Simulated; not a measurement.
# PtF6Na, PBE: a self-consistent calculation at fixed positions

Program: an electronic-structure code (development build), plane waves with its own PAW datasets. The cell is a known structure type with other elements put in, at an estimated volume. It was generated, and needn't be a real material.

## Input

Lengths are in Å, energies in eV and positions fractional. Keys for the starting density, mixing and convergence are left out.

```yaml
crystal:
  lattice:
    - [5.209471, 0.0, 0.0]
    - [-2.604736, 4.511541, 0.0]
    - [-2.604736, 1.503847, 4.897967]
  atoms:
    - { symbol: Pt, position: [0.0, 0.0, 0.0] }
    - { symbol: F, position: [0.245, 0.095, 0.79] }
    - { symbol: F, position: [0.905, 0.36, 0.79] }
    - { symbol: F, position: [0.64, 0.755, 0.79] }
    - { symbol: F, position: [0.755, 0.905, 0.21] }
    - { symbol: F, position: [0.095, 0.64, 0.21] }
    - { symbol: F, position: [0.36, 0.245, 0.21] }
    - { symbol: Na, position: [0.5, 0.5, 0.5] }
kpoints:
  mp_grid: { grid: [4, 4, 4], shift: [0.0, 0.0, 0.5] }
magnetization:
  spin_polarized: false
scf:
  occupations: { method: methfessel_paxton, width: 0.0821 }
  lower_state_search: "off"
hamiltonian:
  pseudopotentials: { kind: paw }
  xc: pbe
basis:
  ecutwfc: 420
```

## Result

- Free energy: -18856.4318 eV per cell, -2357.0540 eV per atom (its zero depends on the PAW datasets)
- Energy extrapolated to zero smearing: -18856.4299 eV per cell
- Valence electrons: 69
- k-points at the start of the run: 12
- Spin: not polarised

Electrons near each atom are the smooth valence density's integral over a sphere (radii in Å: Pt 1.40, F 0.96, Na 1.40). The spheres may overlap, only waves up to 11 Å⁻¹ are summed, and the values aren't ionic charges.

| Atom | Electrons |
|---|---|
| Pt 1 | 17.99 |
| F 2 | 6.70 |
| F 3 | 6.70 |
| F 4 | 6.70 |
| F 5 | 6.70 |
| F 6 | 6.70 |
| F 7 | 6.70 |
| Na 8 | 8.46 |

Long-wave Fourier components of the smooth valence density, as the integral over the cell of the density times exp(-iG·r), in electrons:

| h k l | d, Å | Re | Im |
|---|---|---|---|
| 0 0 1 | 4.898 | 16.0 | 0.00 |
| 0 1 0 | 4.313 | 8.62 | 0.00 |
| 1 -1 -1 | 4.313 | 8.62 | 0.00 |
| 1 0 0 | 4.313 | 8.62 | 0.00 |
| 1 -1 0 | 3.845 | 24.3 | 0.00 |
| 0 1 1 | 3.845 | 24.3 | 0.00 |
| 1 0 -1 | 3.845 | 24.3 | 0.00 |
| 0 1 -1 | 2.849 | 13.7 | 0.00 |
| 1 0 1 | 2.849 | 13.7 | 0.00 |
| 1 -1 -2 | 2.849 | 13.7 | 0.00 |
| 1 -2 -1 | 2.605 | 1.31 | 0.00 |
| 1 1 0 | 2.605 | 1.31 | 0.00 |
| 2 -1 -1 | 2.605 | 1.31 | 0.00 |
| 0 1 2 | 2.462 | 2.12 | 0.00 |

This state isn't known to be the ground state.
